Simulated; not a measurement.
# SeK2H4, a composed functional: a self-consistent calculation at fixed positions

Program: an electronic-structure code (development build), plane waves with its own PAW datasets. The cell is a known structure type with other elements put in, at an estimated volume. It was generated, and needn't be a real material.

## Input

Lengths are in Å, energies in eV and positions fractional. Keys for the starting density, mixing and convergence are left out.

```yaml
crystal:
  lattice:
    - [0.0, 4.124735, 0.0]
    - [4.124735, 0.0, 0.0]
    - [2.062367, 2.062367, -6.945295]
  atoms:
    - { symbol: Se, position: [0.0, 0.0, 0.0] }
    - { symbol: K, position: [0.3513, 0.3513, 0.2974] }
    - { symbol: K, position: [0.6487, 0.6487, 0.7026] }
    - { symbol: H, position: [0.1472, 0.1472, 0.7056] }
    - { symbol: H, position: [0.8528, 0.8528, 0.2944] }
    - { symbol: H, position: [0.5, 0.0, 0.0] }
    - { symbol: H, position: [0.0, 0.5, 0.0] }
kpoints:
  mp_grid: { grid: [5, 5, 3], shift: [0.0, 0.0, 0.0] }
magnetization:
  spin_polarized: false
scf:
  occupations: { method: cold, width: 0.1891 }
  lower_state_search: "off"
hamiltonian:
  pseudopotentials: { kind: paw }
  xc: { exchange: r2scan, correlation: pbesol }
basis:
  ecutwfc: 500
```

## Result

- Free energy: -8638.6091 eV per cell, -1234.0870 eV per atom (its zero depends on the PAW datasets)
- Energy extrapolated to zero smearing: -8638.6068 eV per cell
- Valence electrons: 38
- k-points at the start of the run: 24
- Spin: not polarised

Electrons near each atom are the smooth valence density's integral over a sphere (radii in Å: Se 1.40, K 1.40, H 0.66). The spheres may overlap, only waves up to 11 Å⁻¹ are summed, and the values aren't ionic charges.

| Atom | Electrons |
|---|---|
| Se 1 | 14.89 |
| K 2 | 7.83 |
| K 3 | 7.83 |
| H 4 | 0.59 |
| H 5 | 0.59 |
| H 6 | 0.57 |
| H 7 | 0.57 |

Long-wave Fourier components of the smooth valence density, as its integral over the cell times exp(-iG·r), in electrons:

| h k l | d, Å | Re | Im |
|---|---|---|---|
| 0 0 1 | 6.945 | 11.5 | 0.00 |
| 0 1 0 | 3.954 | 6.31 | 0.00 |
| 0 1 1 | 3.954 | 6.30 | 0.00 |
| 1 0 0 | 3.954 | 6.31 | 0.00 |
| 1 0 1 | 3.954 | 6.30 | 0.00 |
| 0 0 2 | 3.473 | 2.61 | 0.00 |
| 0 1 2 | 3.080 | 19.3 | 0.00 |
| 0 1 -1 | 3.080 | 19.3 | 0.00 |
| 1 0 2 | 3.080 | 19.3 | 0.00 |
| 1 0 -1 | 3.080 | 19.3 | 0.00 |
| 1 1 1 | 2.917 | 20.6 | 0.00 |
| 1 -1 0 | 2.917 | 20.6 | 0.00 |
| 1 1 0 | 2.689 | 5.65 | 0.00 |
| 1 1 2 | 2.689 | 5.65 | 0.00 |

This state isn't known to be the ground state.
